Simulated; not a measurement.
# BaTiO3, a composed functional: a self-consistent calculation at fixed positions

Program: an electronic-structure code (development build), plane waves with its own PAW datasets. The cell matches entry 2100859 of the Crystallography Open Database, at 1.033 times its volume per atom.

## Input

Lengths are in Å, energies in eV and positions fractional. Keys for the starting density, mixing and convergence are left out.

```yaml
crystal:
  lattice:
    - [4.04318772, 0.0, 0.0]
    - [0.0, 4.04318772, 0.0]
    - [0.0, 0.0, 4.06158515]
  atoms:
    - { symbol: Ba, position: [0.0, 0.0, 0.0] }
    - { symbol: Ti, position: [0.5, 0.5, 0.49] }
    - { symbol: O, position: [0.5, 0.5, 0.019] }
    - { symbol: O, position: [0.5, 0.0, 0.517] }
    - { symbol: O, position: [0.0, 0.5, 0.517] }
kpoints:
  mp_grid: { grid: [5, 5, 5], shift: [0.5, 0.5, 0.0] }
magnetization:
  spin_polarized: false
scf:
  occupations: { method: fermi_dirac }
  lower_state_search: "off"
hamiltonian:
  pseudopotentials: { kind: paw }
  xc: { exchange: pbe, correlation: lda }
basis:
  ecutwfc: 420
```

## Result

- Free energy: -10270.5125 eV per cell, -2054.1025 eV per atom (its zero depends on the PAW datasets)
- Energy extrapolated to zero smearing: -10270.5125 eV per cell
- Valence electrons: 40
- k-points at the start of the run: 18
- Spin: not polarised

Electrons near each atom are the smooth valence density's integral over a sphere (radii in Å: Ba 1.40, Ti 1.40, O 0.95). The spheres may overlap, only waves up to 11 Å⁻¹ are summed, and the values aren't ionic charges.

| Atom | Electrons |
|---|---|
| Ba 1 | 7.44 |
| Ti 2 | 11.54 |
| O 3 | 5.73 |
| O 4 | 5.72 |
| O 5 | 5.72 |

Long-wave Fourier components of the smooth valence density, as its integral over the cell times exp(-iG·r), in electrons:

| h k l | d, Å | Re | Im |
|---|---|---|---|
| 0 0 1 | 4.062 | -8.53 | -0.07 |
| 0 1 0 | 4.043 | -8.55 | 0.00 |
| 1 0 0 | 4.043 | -8.55 | 0.00 |
| 0 1 1 | 2.865 | 5.67 | 0.98 |
| 0 1 -1 | 2.865 | 5.67 | -0.98 |
| 1 0 1 | 2.865 | 5.67 | 0.98 |
| 1 0 -1 | 2.865 | 5.67 | -0.98 |
| 1 1 0 | 2.859 | 5.62 | 0.00 |
| 1 -1 0 | 2.859 | 5.62 | 0.00 |
| 1 1 1 | 2.338 | 7.23 | -1.62 |
| 1 1 -1 | 2.338 | 7.23 | 1.62 |
| 1 -1 1 | 2.338 | 7.23 | -1.62 |
| 1 -1 -1 | 2.338 | 7.23 | 1.62 |
| 0 0 2 | 2.031 | 15.0 | -1.48 |

This state isn't known to be the ground state.
